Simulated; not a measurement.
# Cl4OsAl4Li2Pd2, r2SCAN: a self-consistent calculation at fixed positions

Program: an electronic-structure code (development build), plane waves with its own PAW datasets. The cell is a stack of two films. It was generated, and needn't be a real material.

## Input

Lengths are in Å, energies in eV and positions fractional. Keys for the starting density, mixing and convergence are left out.

```yaml
crystal:
  lattice:
    - [3.997911, 0.03813, -0.054714]
    - [0.0574, 6.024888, 0.10069]
    - [-0.147051, 0.17977, 10.953591]
  atoms:
    - { symbol: Cl, position: [0.466591, 0.196243, 0.199104] }
    - { symbol: Cl, position: [0.480748, 0.781332, 0.023957] }
    - { symbol: Os, position: [0.978644, 0.987789, 0.111695] }
    - { symbol: Cl, position: [0.982306, 0.707337, 0.278406] }
    - { symbol: Cl, position: [0.959408, 0.304416, 0.459721] }
    - { symbol: Al, position: [0.240455, 0.011398, 0.610985] }
    - { symbol: Al, position: [0.74781, 0.529779, 0.854225] }
    - { symbol: Al, position: [0.256268, 0.529746, 0.604371] }
    - { symbol: Al, position: [0.711624, 0.059345, 0.843577] }
    - { symbol: Li, position: [0.745041, 0.770366, 0.604506] }
    - { symbol: Li, position: [0.260774, 0.287826, 0.852927] }
    - { symbol: Pd, position: [0.743932, 0.283784, 0.614865] }
    - { symbol: Pd, position: [0.217924, 0.761961, 0.842481] }
kpoints:
  mp_grid: { grid: [5, 3, 2], shift: [0.5, 0.5, 0.0] }
magnetization:
  spin_polarized: false
scf:
  occupations: { method: fermi_dirac, width: 0.0301 }
  lower_state_search: "off"
hamiltonian:
  pseudopotentials: { kind: paw }
  xc: r2scan
total_charge: 2
basis:
  ecutwfc: 500
```

## Result

- Free energy: -32286.5104 eV per cell, -2483.5777 eV per atom (its zero depends on the PAW datasets)
- Energy extrapolated to zero smearing: -32286.5003 eV per cell
- Valence electrons: 96
- k-points at the start of the run: 16
- Spin: not polarised

Electrons near each atom are the smooth valence density's integral over a sphere (radii in Å: Cl 1.28, Os 1.40, Al 1.40, Li 1.40, Pd 1.40). The spheres may overlap, only waves up to 11 Å⁻¹ are summed, and the values aren't ionic charges.

| Atom | Electrons |
|---|---|
| Cl 1 | 6.05 |
| Cl 2 | 6.31 |
| Os 3 | 14.25 |
| Cl 4 | 6.05 |
| Cl 5 | 6.66 |
| Al 6 | 1.89 |
| Al 7 | 2.03 |
| Al 8 | 2.03 |
| Al 9 | 1.90 |
| Li 10 | 2.85 |
| Li 11 | 2.93 |
| Pd 12 | 17.98 |
| Pd 13 | 17.53 |

Long-wave Fourier components of the smooth valence density, as its integral over the cell times exp(-iG·r), in electrons:

| h k l | d, Å | Re | Im |
|---|---|---|---|
| 0 0 1 | 10.946 | 7.58 | 12.0 |
| 0 1 0 | 6.022 | 10.5 | 1.74 |
| 0 0 2 | 5.473 | -2.51 | -14.5 |
| 0 1 1 | 5.352 | 14.2 | 15.1 |
| 0 1 -1 | 5.203 | 17.6 | 34.2 |
| 0 1 2 | 4.119 | -21.4 | -16.9 |
| 1 0 0 | 3.996 | 12.8 | 1.89 |
| 0 1 -2 | 3.984 | 22.4 | 4.14 |
| 1 0 -1 | 3.788 | -3.54 | -12.6 |
| 1 0 1 | 3.721 | 2.38 | -24.4 |
| 0 0 3 | 3.649 | -13.5 | 10.1 |
| 1 1 0 | 3.360 | 26.9 | 1.69 |
| 1 -1 0 | 3.300 | -15.2 | -6.29 |
| 1 0 -2 | 3.271 | -25.1 | 8.04 |

This state isn't known to be the ground state.
